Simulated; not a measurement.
# Sr2CoN3, HSE06: a self-consistent calculation at fixed positions

Program: an electronic-structure code (development build), plane waves with its own PAW datasets. The cell is a known structure type with other elements put in, at an estimated volume. It was generated, and needn't be a real material.

## Input

Lengths are in Å, energies in eV and positions fractional. Keys for the starting density, mixing and convergence are left out.

```yaml
crystal:
  lattice:
    - [0.0, 0.0, 3.44909565]
    - [0.0, -3.87169614, 0.0]
    - [6.27864033, 1.93584857, -1.72454782]
  atoms:
    - { symbol: Sr, position: [0.3524, 0.8524, 0.7048] }
    - { symbol: Sr, position: [0.6476, 0.1476, 0.2952] }
    - { symbol: Co, position: [0.0, 0.5, 0.0], spin: 3.0 }
    - { symbol: "N", position: [0.154, 0.654, 0.308] }
    - { symbol: "N", position: [0.846, 0.346, 0.692] }
    - { symbol: "N", position: [0.0, 0.0, 0.0] }
kpoints:
  mp_grid: { grid: [3, 3, 2], shift: [0, 0, 0] }
magnetization:
  spin_polarized: true
scf:
  occupations: { method: fermi_dirac }
hamiltonian:
  pseudopotentials: { kind: paw }
  xc: hse06
basis:
  ecutwfc: 420
```

## Result

The hybrid ran on the mesh above. Its free energy and density were then corrected to a 5×5×3 mesh, by adding the change that a PBE run showed between the two meshes.

- Free energy: -13369.3592 eV per cell, -2228.2265 eV per atom (its zero depends on the PAW datasets)
- Valence electrons: 52
- k-points at the start of the run: 10
- Spin: collinear
- Total spin moment of the cell: about 4.6 μB

Electrons near each atom are the smooth valence density's integral over a sphere (radii in Å: Sr 1.40, Co 1.39, N 1.02). The spheres may overlap, only waves up to 11 Å⁻¹ are summed, and the values aren't ionic charges. The spin moments are the program's own, from other spheres that don't overlap.

| Atom | Electrons | Spin moment, μB |
|---|---|---|
| Sr 1 | 8.25 | 0.03 |
| Sr 2 | 8.25 | 0.03 |
| Co 3 | 17.26 | 2.16 |
| N 4 | 4.74 | 0.61 |
| N 5 | 4.74 | 0.61 |
| N 6 | 4.79 | 0.64 |

Long-wave Fourier components of the smooth valence density, as its integral over the cell times exp(-iG·r), in electrons:

| h k l | d, Å | Re | Im |
|---|---|---|---|
| 0 0 1 | 6.279 | 12.4 | 0.00 |
| 0 1 0 | 3.700 | -7.28 | 0.00 |
| 0 1 -1 | 3.700 | -7.28 | 0.00 |
| 1 0 0 | 3.326 | 14.6 | 0.00 |
| 1 0 -1 | 3.326 | 14.6 | 0.00 |
| 0 0 2 | 3.139 | 2.54 | 0.00 |
| 0 1 1 | 2.842 | -10.5 | 0.00 |
| 0 1 -2 | 2.842 | -10.5 | 0.00 |
| 1 0 1 | 2.662 | 16.3 | 0.00 |
| 1 0 -2 | 2.662 | 16.3 | 0.00 |
| 1 1 -1 | 2.575 | -22.1 | 0.00 |
| 1 -1 0 | 2.575 | -22.1 | 0.00 |
| 1 1 0 | 2.383 | -4.34 | 0.00 |
| 1 1 -2 | 2.383 | -4.34 | 0.00 |

This state isn't known to be the ground state. A hybrid can settle in a wrong state on a partly filled d or f shell, so these values are doubtful.
